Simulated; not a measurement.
# Rh4Er2, PBE +U: a self-consistent calculation at fixed positions

Program: an electronic-structure code (development build), plane waves with its own PAW datasets. The cell matches entry 1524817 of the Crystallography Open Database, at 1.009 times its volume per atom.

## Input

Lengths are in Å, energies in eV and positions fractional. Keys for the starting density, mixing and convergence are left out.

```yaml
crystal:
  lattice:
    - [0.0, 3.71955321, 3.71955321]
    - [3.71955321, 0.0, 3.71955321]
    - [3.71955321, 3.71955321, 0.0]
  atoms:
    - { symbol: Rh, position: [0.625, 0.625, 0.625] }
    - { symbol: Rh, position: [0.125, 0.625, 0.625] }
    - { symbol: Rh, position: [0.625, 0.625, 0.125] }
    - { symbol: Rh, position: [0.625, 0.125, 0.625] }
    - { symbol: Er, position: [0.0, 0.0, 0.0] }
    - { symbol: Er, position: [0.25, 0.25, 0.25] }
kpoints:
  mp_grid: { grid: [4, 4, 4], shift: [0.0, 0.0, 0.0] }
magnetization:
  spin_polarized: true
scf:
  occupations: { method: fermi_dirac }
hamiltonian:
  pseudopotentials: { kind: paw }
  xc: pbe
  hubbard: { projectors: atomic, sites: [{ species: Er, l: f, u_eff: 4.57 }] }
basis:
  ecutwfc: 420
```

## Result

- Free energy: -49788.8270 eV per cell, -8298.1378 eV per atom (its zero depends on the PAW datasets)
- Energy extrapolated to zero smearing: -49788.7443 eV per cell
- Valence electrons: 112
- k-points at the start of the run: 36 (the crystal's symmetry wasn't imposed)
- Spin: collinear
- Total spin moment of the cell: about 6.0 μB

Electrons near each atom are the smooth valence density's integral over a sphere (radii in Å: Rh 1.40, Er 1.40). The spheres may overlap, only waves up to 11 Å⁻¹ are summed, and the values aren't ionic charges. The spin moments are the program's own, from other spheres that don't overlap.

| Atom | Electrons | Spin moment, μB |
|---|---|---|
| Rh 1 | 16.46 | -0.03 |
| Rh 2 | 16.46 | -0.03 |
| Rh 3 | 16.46 | -0.03 |
| Rh 4 | 16.46 | -0.03 |
| Er 5 | 19.94 | 3.00 |
| Er 6 | 19.94 | 3.00 |

Long-wave Fourier components of the smooth valence density, as its integral over the cell times exp(-iG·r), in electrons:

| h k l | d, Å | Re | Im |
|---|---|---|---|
| 0 0 1 | 4.295 | -1.63 | 1.63 |
| 0 1 0 | 4.295 | -1.63 | 1.63 |
| 1 0 0 | 4.295 | -1.63 | 1.63 |
| 1 1 1 | 4.295 | -1.63 | -1.63 |
| 0 1 -1 | 2.630 | 26.0 | 0.00 |
| 1 0 -1 | 2.630 | 26.0 | 0.00 |
| 1 1 2 | 2.630 | 26.0 | 0.00 |
| 1 2 1 | 2.630 | 26.0 | 0.00 |
| 1 -1 0 | 2.630 | 26.0 | 0.00 |
| 2 1 1 | 2.630 | 26.0 | 0.00 |
| 0 1 2 | 2.243 | 22.5 | 22.5 |
| 0 2 1 | 2.243 | 22.5 | 22.5 |
| 1 0 2 | 2.243 | 22.5 | 22.5 |
| 1 1 -1 | 2.243 | 22.5 | -22.5 |

This state isn't known to be the ground state. An open f shell has many self-consistent states, and a run often ends in a higher one.
